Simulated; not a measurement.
# K2BeO6Mg, r2SCAN: a self-consistent calculation at fixed positions

Program: an electronic-structure code (development build), plane waves with its own PAW datasets. The cell is a known structure type with other elements put in, at an estimated volume. It was generated, and needn't be a real material.

## Input

Lengths are in Å, energies in eV and positions fractional. Keys for the starting density, mixing and convergence are left out.

```yaml
crystal:
  lattice:
    - [0.0, 3.939283, 3.939283]
    - [3.939283, 0.0, 3.939283]
    - [3.939283, 3.939283, 0.0]
  atoms:
    - { symbol: K, position: [0.25, 0.25, 0.25] }
    - { symbol: K, position: [0.75, 0.75, 0.75] }
    - { symbol: Be, position: [0.0, 0.0, 0.0] }
    - { symbol: O, position: [0.7575, 0.2425, 0.2425] }
    - { symbol: O, position: [0.2425, 0.7575, 0.2425] }
    - { symbol: O, position: [0.2425, 0.7575, 0.7575] }
    - { symbol: O, position: [0.7575, 0.2425, 0.7575] }
    - { symbol: O, position: [0.2425, 0.2425, 0.7575] }
    - { symbol: O, position: [0.7575, 0.7575, 0.2425] }
    - { symbol: Mg, position: [0.5, 0.5, 0.5] }
kpoints:
  mp_grid: { grid: [4, 4, 4], shift: [0.0, 0.0, 0.0] }
magnetization:
  spin_polarized: false
scf:
  occupations: { method: fermi_dirac }
  lower_state_search: "off"
hamiltonian:
  pseudopotentials: { kind: paw }
  xc: r2scan
basis:
  ecutwfc: 500
```

## Result

- Free energy: -8508.6477 eV per cell, -850.8648 eV per atom (its zero depends on the PAW datasets)
- Energy extrapolated to zero smearing: -8508.4173 eV per cell
- Valence electrons: 66
- k-points at the start of the run: 8
- Spin: not polarised

Electrons near each atom are the smooth valence density's integral over a sphere (radii in Å: K 1.40, Be 1.31, O 0.95, Mg 1.40). The spheres may overlap, only waves up to 11 Å⁻¹ are summed, and the values aren't ionic charges.

| Atom | Electrons |
|---|---|
| K 1 | 7.91 |
| K 2 | 7.91 |
| Be 3 | 2.44 |
| O 4 | 5.43 |
| O 5 | 5.43 |
| O 6 | 5.43 |
| O 7 | 5.43 |
| O 8 | 5.43 |
| O 9 | 5.43 |
| Mg 10 | 9.94 |

Long-wave Fourier components of the smooth valence density, as its integral over the cell times exp(-iG·r), in electrons:

| h k l | d, Å | Re | Im |
|---|---|---|---|
| 0 0 1 | 4.549 | -5.76 | 0.00 |
| 0 1 0 | 4.549 | -5.76 | 0.00 |
| 1 0 0 | 4.549 | -5.76 | 0.00 |
| 1 1 1 | 4.549 | -5.76 | 0.00 |
| 0 1 1 | 3.939 | 6.43 | 0.00 |
| 1 0 1 | 3.939 | 6.43 | 0.00 |
| 1 1 0 | 3.939 | 6.43 | 0.00 |
| 0 1 -1 | 2.785 | 8.37 | 0.00 |
| 1 0 -1 | 2.785 | 8.37 | 0.00 |
| 1 1 2 | 2.785 | 8.37 | 0.00 |
| 1 2 1 | 2.785 | 8.37 | 0.00 |
| 1 -1 0 | 2.785 | 8.37 | 0.00 |
| 2 1 1 | 2.785 | 8.37 | 0.00 |
| 0 1 2 | 2.376 | -6.55 | 0.00 |

This state isn't known to be the ground state.
